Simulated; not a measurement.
# FeSn, PBE: a self-consistent calculation at fixed positions

Program: an electronic-structure code (development build), plane waves with its own PAW datasets. The system is an isolated atom, molecule or cluster in a periodic box.

## Input

Lengths are in Å, energies in eV and positions fractional. Keys for the starting density, mixing and convergence are left out.

```yaml
crystal:
  lattice:
    - [6.071862, 0.0, 0.0]
    - [0.0, 6.601552, 0.0]
    - [0.0, 0.0, 12.560887]
  atoms:
    - { symbol: Fe, position: [0.858939, 0.698172, 0.816766] }
    - { symbol: Sn, position: [0.737186, 0.526684, 0.07682] }
kpoints:
  mp_grid: { grid: [1, 1, 1], shift: [0.0, 0.0, 0.0] }
magnetization:
  spin_polarized: false
scf:
  occupations: { method: fermi_dirac }
  lower_state_search: "off"
hamiltonian:
  pseudopotentials: { kind: paw }
  xc: pbe
basis:
  ecutwfc: 420
```

## Result

- Free energy: -10495.4704 eV per cell, -5247.7352 eV per atom (its zero depends on the PAW datasets)
- Energy extrapolated to zero smearing: -10495.1384 eV per cell
- Valence electrons: 30
- k-points at the start of the run: 1
- Spin: not polarised

Electrons near each atom are the smooth valence density's integral over a sphere (radii in Å: Fe 1.40, Sn 1.40). The spheres may overlap, only waves up to 11 Å⁻¹ are summed, and the values aren't ionic charges.

| Atom | Electrons |
|---|---|
| Fe 1 | 14.80 |
| Sn 2 | 11.92 |

Long-wave Fourier components of the smooth valence density, as its integral over the cell times exp(-iG·r), in electrons:

| h k l | d, Å | Re | Im |
|---|---|---|---|
| 0 0 1 | 12.561 | 18.3 | 8.15 |
| 0 1 0 | 6.602 | -16.7 | 15.9 |
| 0 0 2 | 6.280 | -2.90 | 1.31 |
| 1 0 0 | 6.072 | 8.17 | 23.1 |
| 0 1 1 | 5.844 | -23.6 | 8.46 |
| 0 1 -1 | 5.844 | -0.59 | 6.28 |
| 1 0 1 | 5.467 | -1.82 | 23.2 |
| 1 0 -1 | 5.467 | 7.60 | 6.09 |
| 0 1 2 | 4.550 | -11.2 | -2.16 |
| 0 1 -2 | 4.550 | 5.18 | -12.7 |
| 1 1 0 | 4.469 | -13.5 | -5.87 |
| 1 -1 0 | 4.469 | 9.73 | -21.6 |
| 1 0 2 | 4.365 | -5.26 | 6.06 |
| 1 0 -2 | 4.365 | -6.73 | -7.98 |

This state isn't known to be the ground state.
